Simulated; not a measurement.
# Ga8RuU2, PBE: a self-consistent calculation at fixed positions

Program: an electronic-structure code (development build), plane waves with its own PAW datasets. The cell matches entry 1527454 of the Crystallography Open Database, at 1.026 times its volume per atom.

## Input

Lengths are in Å, energies in eV and positions fractional. Keys for the starting density, mixing and convergence are left out.

```yaml
crystal:
  lattice:
    - [4.329732, 0.0, 0.0]
    - [0.0, 4.329732, 0.0]
    - [0.0, 0.0, 11.153884]
  atoms:
    - { symbol: Ga, position: [0.0, 0.5, 0.882] }
    - { symbol: Ga, position: [0.5, 0.0, 0.882] }
    - { symbol: Ga, position: [0.0, 0.5, 0.118] }
    - { symbol: Ga, position: [0.5, 0.0, 0.118] }
    - { symbol: Ga, position: [0.0, 0.5, 0.5] }
    - { symbol: Ga, position: [0.5, 0.0, 0.5] }
    - { symbol: Ru, position: [0.0, 0.0, 0.0] }
    - { symbol: U, position: [0.0, 0.0, 0.6921] }
    - { symbol: U, position: [0.0, 0.0, 0.3079] }
    - { symbol: Ga, position: [0.5, 0.5, 0.704] }
    - { symbol: Ga, position: [0.5, 0.5, 0.296] }
kpoints:
  mp_grid: { grid: [4, 4, 2], shift: [0.0, 0.0, 0.0] }
magnetization:
  spin_polarized: false
scf:
  occupations: { method: fermi_dirac }
  lower_state_search: "off"
hamiltonian:
  pseudopotentials: { kind: paw }
  xc: pbe
basis:
  ecutwfc: 420
```

## Result

- Free energy: -64327.1563 eV per cell, -5847.9233 eV per atom (its zero depends on the PAW datasets)
- Energy extrapolated to zero smearing: -64326.9258 eV per cell
- Valence electrons: 148
- k-points at the start of the run: 12
- Spin: not polarised

Electrons near each atom are the smooth valence density's integral over a sphere (radii in Å: Ga 1.40, Ru 1.40, U 1.40). The spheres may overlap, only waves up to 11 Å⁻¹ are summed, and the values aren't ionic charges.

| Atom | Electrons |
|---|---|
| Ga 1 | 12.14 |
| Ga 2 | 12.14 |
| Ga 3 | 12.14 |
| Ga 4 | 12.14 |
| Ga 5 | 12.00 |
| Ga 6 | 12.00 |
| Ru 7 | 15.48 |
| U 8 | 10.86 |
| U 9 | 10.86 |
| Ga 10 | 12.01 |
| Ga 11 | 12.01 |

Long-wave Fourier components of the smooth valence density, as the integral over the cell of the density times exp(-iG·r), in electrons:

| h k l | d, Å | Re | Im |
|---|---|---|---|
| 0 0 1 | 11.154 | 10.9 | 0.00 |
| 0 0 2 | 5.577 | 5.90 | 0.00 |
| 0 1 0 | 4.330 | 8.48 | 0.00 |
| 1 0 0 | 4.330 | 8.48 | 0.00 |
| 0 1 1 | 4.036 | 12.3 | 0.00 |
| 0 1 -1 | 4.036 | 12.3 | 0.00 |
| 1 0 1 | 4.036 | 12.3 | 0.00 |
| 1 0 -1 | 4.036 | 12.3 | 0.00 |
| 0 0 3 | 3.718 | -4.74 | 0.00 |
| 0 1 2 | 3.420 | 17.3 | 0.00 |
| 0 1 -2 | 3.420 | 17.3 | 0.00 |
| 1 0 2 | 3.420 | 17.3 | 0.00 |
| 1 0 -2 | 3.420 | 17.3 | 0.00 |
| 1 1 0 | 3.062 | -15.9 | 0.00 |

This state isn't known to be the ground state.
